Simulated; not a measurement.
# Ge2Lu2Pd2, PBE: a self-consistent calculation at fixed positions

Program: an electronic-structure code (development build), plane waves with its own PAW datasets. The cell is a known structure type with other elements put in, then strained and with its atoms displaced. It was generated, and needn't be a real material.

## Input

Lengths are in Å, energies in eV and positions fractional. Keys for the starting density, mixing and convergence are left out.

```yaml
crystal:
  lattice:
    - [4.283959, 0.089913, -0.082572]
    - [-2.064113, 3.717514, 0.064842]
    - [-0.134186, 0.044202, 6.992537]
  atoms:
    - { symbol: Ge, position: [0.377756, 0.772583, 0.307168] }
    - { symbol: Ge, position: [0.683617, 0.385393, 0.797072] }
    - { symbol: Lu, position: [0.015553, 0.019292, 0.938469] }
    - { symbol: Lu, position: [0.095167, 0.025565, 0.502907] }
    - { symbol: Pd, position: [0.312263, 0.616566, 0.665763] }
    - { symbol: Pd, position: [0.690856, 0.31424, 0.189658] }
kpoints:
  mp_grid: { grid: [5, 5, 3], shift: [0.5, 0.0, 0.5] }
magnetization:
  spin_polarized: false
scf:
  occupations: { method: fermi_dirac }
  lower_state_search: "off"
hamiltonian:
  pseudopotentials: { kind: paw }
  xc: pbe
basis:
  ecutwfc: 420
```

## Result

- Free energy: -52002.7534 eV per cell, -8667.1256 eV per atom (its zero depends on the PAW datasets)
- Energy extrapolated to zero smearing: -52002.7012 eV per cell
- Valence electrons: 114
- k-points at the start of the run: 38
- Spin: not polarised

Electrons near each atom are the smooth valence density's integral over a sphere (radii in Å: Ge 1.40, Lu 1.40, Pd 1.40). The spheres may overlap, only waves up to 11 Å⁻¹ are summed, and the values aren't ionic charges.

| Atom | Electrons |
|---|---|
| Ge 1 | 13.41 |
| Ge 2 | 13.41 |
| Lu 3 | 23.03 |
| Lu 4 | 23.24 |
| Pd 5 | 17.73 |
| Pd 6 | 17.45 |

Long-wave Fourier components of the smooth valence density, as its integral over the cell times exp(-iG·r), in electrons:

| h k l | d, Å | Re | Im |
|---|---|---|---|
| 0 0 1 | 6.988 | -4.70 | 8.26 |
| 1 0 0 | 3.788 | 12.8 | -10.3 |
| 0 1 0 | 3.760 | 16.1 | -5.28 |
| 1 -1 0 | 3.653 | 10.5 | -8.08 |
| 0 0 2 | 3.494 | -0.45 | 4.93 |
| 1 0 -1 | 3.369 | -2.39 | 14.1 |
| 0 1 1 | 3.330 | -2.24 | -18.3 |
| 1 0 1 | 3.292 | 9.83 | 34.0 |
| 0 1 -1 | 3.292 | -0.02 | -8.02 |
| 1 -1 -1 | 3.292 | 4.24 | -22.6 |
| 1 -1 1 | 3.186 | -1.88 | 10.2 |
| 1 0 -2 | 2.604 | 38.0 | -24.5 |
| 0 1 2 | 2.577 | 35.6 | 14.6 |
| 1 -1 -2 | 2.577 | 35.3 | -15.1 |

This state isn't known to be the ground state.
